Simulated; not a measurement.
# In2ZnH4, revPBE: a self-consistent calculation at fixed positions

Program: an electronic-structure code (development build), plane waves with its own PAW datasets. The cell is a known structure type with other elements put in, at an estimated volume. It was generated, and needn't be a real material.

## Input

Lengths are in Å, energies in eV and positions fractional. Keys for the starting density, mixing and convergence are left out.

```yaml
crystal:
  lattice:
    - [0.0, 4.730498, 0.0]
    - [4.730498, 0.0, 0.0]
    - [2.365249, 2.365249, -4.728953]
  atoms:
    - { symbol: In, position: [0.5, 0.5, 0.0] }
    - { symbol: In, position: [0.75, 0.25, 0.5] }
    - { symbol: Zn, position: [0.0, 0.0, 0.0] }
    - { symbol: H, position: [0.375, 0.375, 0.75] }
    - { symbol: H, position: [0.625, 0.125, 0.25] }
    - { symbol: H, position: [0.875, 0.875, 0.75] }
    - { symbol: H, position: [0.125, 0.625, 0.25] }
kpoints:
  mp_grid: { grid: [4, 4, 4], shift: [0.0, 0.0, 0.0] }
magnetization:
  spin_polarized: false
scf:
  occupations: { method: gaussian, width: 0.0155 }
  lower_state_search: "off"
hamiltonian:
  pseudopotentials: { kind: paw }
  xc: revpbe
basis:
  ecutwfc: 420
```

## Result

- Free energy: -14590.4418 eV per cell, -2084.3488 eV per atom (its zero depends on the PAW datasets)
- Energy extrapolated to zero smearing: -14590.4416 eV per cell
- Valence electrons: 42
- k-points at the start of the run: 14
- Spin: not polarised

Electrons near each atom are the smooth valence density's integral over a sphere (radii in Å: In 1.40, Zn 1.40, H 0.66). The spheres may overlap, only waves up to 11 Å⁻¹ are summed, and the values aren't ionic charges.

| Atom | Electrons |
|---|---|
| In 1 | 11.47 |
| In 2 | 11.47 |
| Zn 3 | 11.06 |
| H 4 | 0.61 |
| H 5 | 0.61 |
| H 6 | 0.61 |
| H 7 | 0.61 |

Long-wave Fourier components of the smooth valence density, as its integral over the cell times exp(-iG·r), in electrons:

| h k l | d, Å | Re | Im |
|---|---|---|---|
| 0 0 1 | 4.729 | 10.1 | 0.00 |
| 0 1 0 | 4.231 | 0.24 | -9.54 |
| 1 0 0 | 4.231 | 0.24 | 9.54 |
| 0 1 1 | 4.231 | 0.24 | 9.54 |
| 1 0 1 | 4.231 | 0.24 | -9.54 |
| 1 1 1 | 3.345 | 8.94 | 0.00 |
| 1 -1 0 | 3.345 | 8.94 | 0.00 |
| 1 1 0 | 2.731 | 21.8 | 2.57 |
| 1 1 2 | 2.731 | 21.8 | -2.57 |
| 1 -1 1 | 2.731 | 21.8 | 2.57 |
| 1 -1 -1 | 2.731 | 21.8 | -2.57 |
| 0 1 -1 | 2.623 | 1.12 | 6.65 |
| 1 0 -1 | 2.623 | 1.12 | -6.65 |
| 0 1 2 | 2.623 | 1.12 | -6.65 |

This state isn't known to be the ground state.
